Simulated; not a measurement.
# Te2WS2, RPBE with spin-orbit coupling: a self-consistent calculation at fixed positions

Program: an electronic-structure code (development build), plane waves with its own PAW datasets. The cell is a known structure type with other elements put in, at an estimated volume. It was generated, and needn't be a real material.

## Input

Lengths are in Å, energies in eV and positions fractional. Keys for the starting density, mixing and convergence are left out.

```yaml
crystal:
  lattice:
    - [2.193396, 3.799072, 0.0]
    - [-2.193396, 3.799072, 0.0]
    - [0.0, 0.0, 7.2627]
  atoms:
    - { symbol: Te, position: [0.3333, 0.3334, 0.37649] }
    - { symbol: Te, position: [0.6667, 0.6666, 0.62351] }
    - { symbol: W, position: [0.0, 0.0, 0.0], spin: 1, spin_axis: [0.0, 0.0, 1.0] }
    - { symbol: S, position: [0.3333, 0.3334, 0.7463] }
    - { symbol: S, position: [0.6667, 0.6666, 0.2537] }
kpoints:
  mp_grid: { grid: [5, 5, 3], shift: [0.0, 0.0, 0.5] }
magnetization:
  noncollinear: true
  spin_orbit: true
scf:
  occupations: { method: cold, width: 0.0731 }
hamiltonian:
  pseudopotentials: { kind: paw_fr }
  xc: rpbe
basis:
  ecutwfc: 420
```

## Result

- Free energy: -26207.8968 eV per cell, -5241.5794 eV per atom (its zero depends on the PAW datasets)
- Energy extrapolated to zero smearing: -26207.8971 eV per cell
- Valence electrons: 58
- k-points at the start of the run: 24
- Spin: spinor wavefunctions
- Total spin moment of the cell: about (0.0, 0.0, 2.5) μB

Electrons near each atom are the smooth valence density's integral over a sphere (radii in Å: Te 1.40, W 1.40, S 1.32). The spheres may overlap, only waves up to 11 Å⁻¹ are summed, and the values aren't ionic charges. The spin moments are the program's own, under a smooth weight round each atom that overlaps its neighbours', so an atom can show some of a neighbour's spin and they needn't add up to the total.

| Atom | Electrons | Spin moment (x, y, z), μB |
|---|---|---|
| Te 1 | 14.05 | 0.00, 0.00, -0.10 |
| Te 2 | 14.05 | 0.00, 0.00, -0.10 |
| W 3 | 11.77 | 0.00, 0.00, 2.03 |
| S 4 | 5.27 | 0.00, 0.00, -0.16 |
| S 5 | 5.27 | 0.00, 0.00, -0.16 |

Long-wave Fourier components of the smooth valence density, as its integral over the cell times exp(-iG·r), in electrons:

| h k l | d, Å | Re | Im |
|---|---|---|---|
| 0 0 1 | 7.263 | -8.35 | 0.00 |
| 0 1 0 | 3.799 | -5.61 | 0.00 |
| 1 1 0 | 3.799 | -5.60 | 0.00 |
| 1 0 0 | 3.799 | -5.60 | 0.00 |
| 0 0 2 | 3.631 | 2.44 | 0.00 |
| 0 1 1 | 3.366 | 8.43 | 0.00 |
| 0 1 -1 | 3.366 | 22.6 | 0.00 |
| 1 1 1 | 3.366 | 22.6 | 0.00 |
| 1 1 -1 | 3.366 | 8.42 | 0.00 |
| 1 0 1 | 3.366 | 8.42 | 0.00 |
| 1 0 -1 | 3.366 | 22.6 | 0.00 |
| 0 1 2 | 2.625 | 22.1 | 0.00 |
| 0 1 -2 | 2.625 | -6.15 | 0.00 |
| 1 1 2 | 2.625 | -6.16 | 0.00 |

This state isn't known to be the ground state.
